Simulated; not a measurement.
# Ho4Ge8Ni4, a composed functional: a self-consistent calculation at fixed positions

Program: an electronic-structure code (development build), plane waves with its own PAW datasets. The cell is a known structure type with other elements put in, then strained and with its atoms displaced. It was generated, and needn't be a real material.

## Input

Lengths are in Å, energies in eV and positions fractional. Keys for the starting density, mixing and convergence are left out.

```yaml
crystal:
  lattice:
    - [0.167036, -0.2056, 8.652413]
    - [4.194254, 0.016885, 0.080372]
    - [2.045405, 7.787061, -4.472313]
  atoms:
    - { symbol: Ho, position: [0.256152, 0.997837, 0.00295] }
    - { symbol: Ho, position: [0.765903, 0.979594, 0.008042] }
    - { symbol: Ge, position: [0.101448, 0.369426, 0.190918] }
    - { symbol: Ge, position: [0.936719, 0.54792, 0.83629] }
    - { symbol: Ge, position: [0.582489, 0.394127, 0.159015] }
    - { symbol: Ge, position: [0.409471, 0.626357, 0.816938] }
    - { symbol: Ho, position: [0.721266, 0.748668, 0.43502] }
    - { symbol: Ho, position: [0.282318, 0.303783, 0.551867] }
    - { symbol: Ge, position: [0.658023, 0.189542, 0.627881] }
    - { symbol: Ge, position: [0.040666, 0.815396, 0.411276] }
    - { symbol: Ge, position: [0.345044, 0.811123, 0.406355] }
    - { symbol: Ge, position: [0.962559, 0.24392, 0.616268] }
    - { symbol: Ni, position: [0.378163, 0.336081, 0.303166] }
    - { symbol: Ni, position: [0.09278, 0.596377, 0.728514] }
    - { symbol: Ni, position: [0.605296, 0.64351, 0.704409] }
    - { symbol: Ni, position: [0.927246, 0.291932, 0.31622] }
kpoints:
  mp_grid: { grid: [3, 5, 3], shift: [0.0, 0.5, 0.5] }
magnetization:
  spin_polarized: false
scf:
  occupations: { method: gaussian, width: 0.0137 }
  lower_state_search: standard
hamiltonian:
  pseudopotentials: { kind: paw }
  xc: { exchange: r2scan, correlation: pbe }
basis:
  ecutwfc: 500
```

## Result

- Free energy: -103106.3390 eV per cell, -6444.1462 eV per atom (its zero depends on the PAW datasets)
- Energy extrapolated to zero smearing: -103106.3310 eV per cell
- Valence electrons: 268
- k-points at the start of the run: 23
- Spin: not polarised

Electrons near each atom are the smooth valence density's integral over a sphere (radii in Å: Ho 1.40, Ge 1.40, Ni 1.38). The spheres may overlap, only waves up to 11 Å⁻¹ are summed, and the values aren't ionic charges.

| Atom | Electrons |
|---|---|
| Ho 1 | 18.84 |
| Ho 2 | 18.79 |
| Ge 3 | 13.42 |
| Ge 4 | 13.37 |
| Ge 5 | 13.05 |
| Ge 6 | 13.08 |
| Ho 7 | 19.09 |
| Ho 8 | 19.30 |
| Ge 9 | 13.21 |
| Ge 10 | 13.68 |
| Ge 11 | 13.41 |
| Ge 12 | 13.56 |
| Ni 13 | 18.16 |
| Ni 14 | 18.51 |
| Ni 15 | 18.07 |
| Ni 16 | 18.32 |

Long-wave Fourier components of the smooth valence density, as its integral over the cell times exp(-iG·r), in electrons:

| h k l | d, Å | Re | Im |
|---|---|---|---|
| 1 0 -1 | 7.688 | 6.16 | 2.25 |
| 0 0 1 | 7.669 | -34.1 | 2.65 |
| 1 0 0 | 7.377 | 8.57 | -6.63 |
| 1 0 -2 | 4.496 | -12.6 | -8.77 |
| 2 0 -1 | 4.320 | -31.4 | -8.45 |
| 1 0 1 | 4.310 | -9.58 | 1.24 |
| 0 1 1 | 4.053 | -13.3 | -12.4 |
| 0 1 0 | 4.034 | -29.5 | -8.84 |
| 2 0 -2 | 3.844 | -13.9 | 8.77 |
| 0 0 2 | 3.834 | -10.2 | 6.70 |
| 1 1 0 | 3.830 | -13.6 | -1.97 |
| 1 -1 -1 | 3.715 | -6.17 | 9.12 |
| 2 0 0 | 3.689 | -8.09 | 1.06 |
| 1 1 -1 | 3.444 | 8.77 | 1.39 |

This state isn't known to be the ground state.
